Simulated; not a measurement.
# KCd4P3, a composed functional: a self-consistent calculation at fixed positions

Program: an electronic-structure code (development build), plane waves with its own PAW datasets. The cell matches entry 4326069 of the Crystallography Open Database, at 1.036 times its volume per atom.

## Input

Lengths are in Å, energies in eV and positions fractional. Keys for the starting density, mixing and convergence are left out.

```yaml
crystal:
  lattice:
    - [4.405615, 0.0, 0.0]
    - [-2.202808, 3.81538, 0.0]
    - [-2.202808, 1.271793, 11.935124]
  atoms:
    - { symbol: K, position: [0.5, 0.5, 0.5] }
    - { symbol: Cd, position: [0.09027, 0.90973, 0.27081] }
    - { symbol: Cd, position: [0.90973, 0.09027, 0.72919] }
    - { symbol: Cd, position: [0.30177, 0.69823, 0.90531] }
    - { symbol: Cd, position: [0.69823, 0.30177, 0.09469] }
    - { symbol: P, position: [0.22904, 0.77096, 0.68712] }
    - { symbol: P, position: [0.77096, 0.22904, 0.31288] }
    - { symbol: P, position: [0.0, 0.0, 0.0] }
kpoints:
  mp_grid: { grid: [3, 3, 1], shift: [0, 0, 0] }
magnetization:
  spin_polarized: false
scf:
  occupations: { method: gaussian, width: 0.0716 }
hamiltonian:
  pseudopotentials: { kind: paw }
  xc:
    exchange: pbe
    correlation: pbe
    exx: { coeff: 0.46, omega: 0.319 }
basis:
  ecutwfc: 420
```

## Result

The hybrid ran on the mesh above. Its free energy and density were then corrected to a 5×5×2 mesh, by adding the change that a PBE run showed between the two meshes.

- Free energy: -36856.0716 eV per cell, -4607.0090 eV per atom (its zero depends on the PAW datasets)
- Valence electrons: 104
- k-points at the start of the run: 4
- Spin: not polarised

Electrons near each atom are the smooth valence density's integral over a sphere (radii in Å: K 1.40, Cd 1.40, P 1.39). The spheres may overlap, only waves up to 11 Å⁻¹ are summed, and the values aren't ionic charges.

| Atom | Electrons |
|---|---|
| K 1 | 7.83 |
| Cd 2 | 18.75 |
| Cd 3 | 18.75 |
| Cd 4 | 18.66 |
| Cd 5 | 18.66 |
| P 6 | 4.51 |
| P 7 | 4.51 |
| P 8 | 4.43 |

Long-wave Fourier components of the smooth valence density, as its integral over the cell times exp(-iG·r), in electrons:

| h k l | d, Å | Re | Im |
|---|---|---|---|
| 0 0 1 | 11.935 | 19.6 | 0.00 |
| 0 0 2 | 5.968 | -15.5 | 0.00 |
| 0 0 3 | 3.978 | 7.53 | 0.00 |
| 0 1 0 | 3.794 | 13.5 | 0.00 |
| 1 0 0 | 3.794 | 13.5 | 0.00 |
| 1 -1 -1 | 3.794 | 13.5 | 0.00 |
| 0 1 1 | 3.732 | -7.89 | 0.00 |
| 1 0 -1 | 3.732 | -7.89 | 0.00 |
| 1 -1 0 | 3.732 | -7.89 | 0.00 |
| 0 1 -1 | 3.510 | 1.35 | 0.00 |
| 1 -1 -2 | 3.510 | 1.35 | 0.00 |
| 1 0 1 | 3.510 | 1.35 | 0.00 |
| 0 1 2 | 3.367 | -56.8 | 0.00 |
| 1 0 -2 | 3.367 | -56.8 | 0.00 |

This state isn't known to be the ground state.
